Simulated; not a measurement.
# Co2N4C2, a composed functional: a self-consistent calculation at fixed positions

Program: an electronic-structure code (development build), plane waves with its own PAW datasets. The cell is strained, with displaced atoms. It was generated, and needn't be a real material.

## Input

Lengths are in Å, energies in eV and positions fractional. Keys for the starting density, mixing and convergence are left out.

```yaml
crystal:
  lattice:
    - [1.614483, 2.764034, -0.133888]
    - [-1.56481, 2.735356, -0.078155]
    - [-0.162887, -0.357797, 9.582497]
  atoms:
    - { symbol: Co, position: [0.00655, 0.996443, 0.494497] }
    - { symbol: Co, position: [0.000973, 0.00409, 0.000789] }
    - { symbol: "N", position: [0.665053, 0.651809, 0.381261] }
    - { symbol: "N", position: [0.338281, 0.336344, 0.878313] }
    - { symbol: "N", position: [0.670524, 0.65754, 0.116508] }
    - { symbol: "N", position: [0.316256, 0.346963, 0.623057] }
    - { symbol: C, position: [0.649993, 0.686772, 0.247856] }
    - { symbol: C, position: [0.330652, 0.337488, 0.74822] }
kpoints:
  mp_grid: { grid: [6, 7, 2], shift: [0.0, 0.5, 0.5] }
magnetization:
  spin_polarized: false
scf:
  occupations: { method: fermi_dirac }
  lower_state_search: "off"
hamiltonian:
  pseudopotentials: { kind: paw }
  xc: { exchange: { pbe: 0.25, b88: 0.75 }, correlation: pbesol }
basis:
  ecutwfc: 420
```

## Result

- Free energy: -12317.9366 eV per cell, -1539.7421 eV per atom (its zero depends on the PAW datasets)
- Energy extrapolated to zero smearing: -12317.8384 eV per cell
- Valence electrons: 62
- k-points at the start of the run: 42
- Spin: not polarised

Electrons near each atom are the smooth valence density's integral over a sphere (radii in Å: Co 1.39, N 1.02, C 1.06). The spheres may overlap, only waves up to 11 Å⁻¹ are summed, and the values aren't ionic charges.

| Atom | Electrons |
|---|---|
| Co 1 | 16.59 |
| Co 2 | 16.61 |
| N 3 | 5.21 |
| N 4 | 5.28 |
| N 5 | 5.25 |
| N 6 | 5.37 |
| C 7 | 4.93 |
| C 8 | 5.27 |

Long-wave Fourier components of the smooth valence density, as the integral over the cell of the density times exp(-iG·r), in electrons:

| h k l | d, Å | Re | Im |
|---|---|---|---|
| 0 0 1 | 9.557 | 0.09 | -0.43 |
| 0 0 2 | 4.779 | 24.6 | 0.75 |
| 0 0 3 | 3.186 | 0.24 | -1.92 |
| 1 0 0 | 2.769 | 15.9 | -0.83 |
| 1 1 0 | 2.744 | 16.1 | -0.69 |
| 0 1 0 | 2.731 | 15.2 | -0.03 |
| 1 0 -1 | 2.709 | -10.8 | 0.91 |
| 1 1 -1 | 2.691 | 10.7 | 0.65 |
| 0 1 -1 | 2.632 | -9.95 | 0.19 |
| 0 1 1 | 2.620 | 10.2 | -1.27 |
| 1 0 1 | 2.613 | 10.0 | 0.40 |
| 1 1 1 | 2.586 | -10.3 | -0.76 |
| 1 0 -2 | 2.469 | 24.0 | -0.42 |
| 1 1 -2 | 2.461 | 23.8 | -1.98 |

This state isn't known to be the ground state. Spin polarisation was switched off, and a magnetic state may lie much lower.
